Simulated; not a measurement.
# Er2N4S4C4, PBE: a self-consistent calculation at fixed positions

Program: an electronic-structure code (development build), plane waves with its own PAW datasets. The cell is a known structure type with other elements put in, then strained and with its atoms displaced. It was generated, and needn't be a real material.

## Input

Lengths are in Å, energies in eV and positions fractional. Keys for the starting density, mixing and convergence are left out.

```yaml
crystal:
  lattice:
    - [5.604957, 0.014172, 0.032163]
    - [-0.270691, 4.885387, -0.048837]
    - [1.927525, 1.237867, 9.876597]
  atoms:
    - { symbol: Er, position: [0.191464, 0.177779, 0.253969] }
    - { symbol: Er, position: [0.819204, 0.819291, 0.744827] }
    - { symbol: "N", position: [0.795397, 0.075502, 0.904051] }
    - { symbol: "N", position: [0.207379, 0.918986, 0.089968] }
    - { symbol: "N", position: [0.405026, 0.864413, 0.351263] }
    - { symbol: "N", position: [0.590578, 0.128171, 0.641823] }
    - { symbol: S, position: [0.858688, 0.738109, 0.395238] }
    - { symbol: S, position: [0.144759, 0.266935, 0.600113] }
    - { symbol: C, position: [0.590507, 0.807161, 0.36738] }
    - { symbol: C, position: [0.395134, 0.173711, 0.62719] }
    - { symbol: C, position: [0.75319, 0.191454, 0.997371] }
    - { symbol: C, position: [0.248628, 0.815318, 0.99104] }
    - { symbol: S, position: [0.690291, 0.37142, 0.127127] }
    - { symbol: S, position: [0.303558, 0.633073, 0.862625] }
kpoints:
  mp_grid: { grid: [4, 4, 2], shift: [0.0, 0.5, 0.0] }
magnetization:
  spin_polarized: false
scf:
  occupations: { method: fermi_dirac }
  lower_state_search: "off"
hamiltonian:
  pseudopotentials: { kind: paw }
  xc: pbe
basis:
  ecutwfc: 420
```

## Result

- Free energy: -30323.6920 eV per cell, -2165.9780 eV per atom (its zero depends on the PAW datasets)
- Energy extrapolated to zero smearing: -30323.1247 eV per cell
- Valence electrons: 104
- k-points at the start of the run: 16
- Spin: not polarised

Electrons near each atom are the smooth valence density's integral over a sphere (radii in Å: Er 1.40, N 1.02, S 1.32, C 1.06). The spheres may overlap, only waves up to 11 Å⁻¹ are summed, and the values aren't ionic charges.

| Atom | Electrons |
|---|---|
| Er 1 | 20.11 |
| Er 2 | 20.11 |
| N 3 | 5.49 |
| N 4 | 5.43 |
| N 5 | 5.48 |
| N 6 | 5.38 |
| S 7 | 5.70 |
| S 8 | 5.83 |
| C 9 | 5.04 |
| C 10 | 5.02 |
| C 11 | 4.94 |
| C 12 | 4.89 |
| S 13 | 5.65 |
| S 14 | 5.67 |

Long-wave Fourier components of the smooth valence density, as its integral over the cell times exp(-iG·r), in electrons:

| h k l | d, Å | Re | Im |
|---|---|---|---|
| 0 0 1 | 9.877 | 1.95 | 0.32 |
| 1 0 0 | 5.481 | 6.97 | -0.97 |
| 1 0 1 | 5.267 | -26.2 | 1.60 |
| 0 0 2 | 4.938 | -27.7 | 0.20 |
| 0 1 0 | 4.854 | 27.7 | 0.61 |
| 0 1 1 | 4.568 | -20.9 | 0.03 |
| 1 0 -1 | 4.427 | 31.6 | -1.11 |
| 0 1 -1 | 4.172 | 19.6 | -0.11 |
| 1 0 2 | 4.106 | -11.6 | 0.83 |
| 1 -1 0 | 3.776 | 21.7 | -1.48 |
| 0 1 2 | 3.679 | -28.0 | -1.05 |
| 1 -1 1 | 3.589 | -16.9 | -0.58 |
| 1 1 1 | 3.551 | -12.6 | 0.42 |
| 1 1 0 | 3.506 | -16.1 | 0.12 |

This state isn't known to be the ground state.
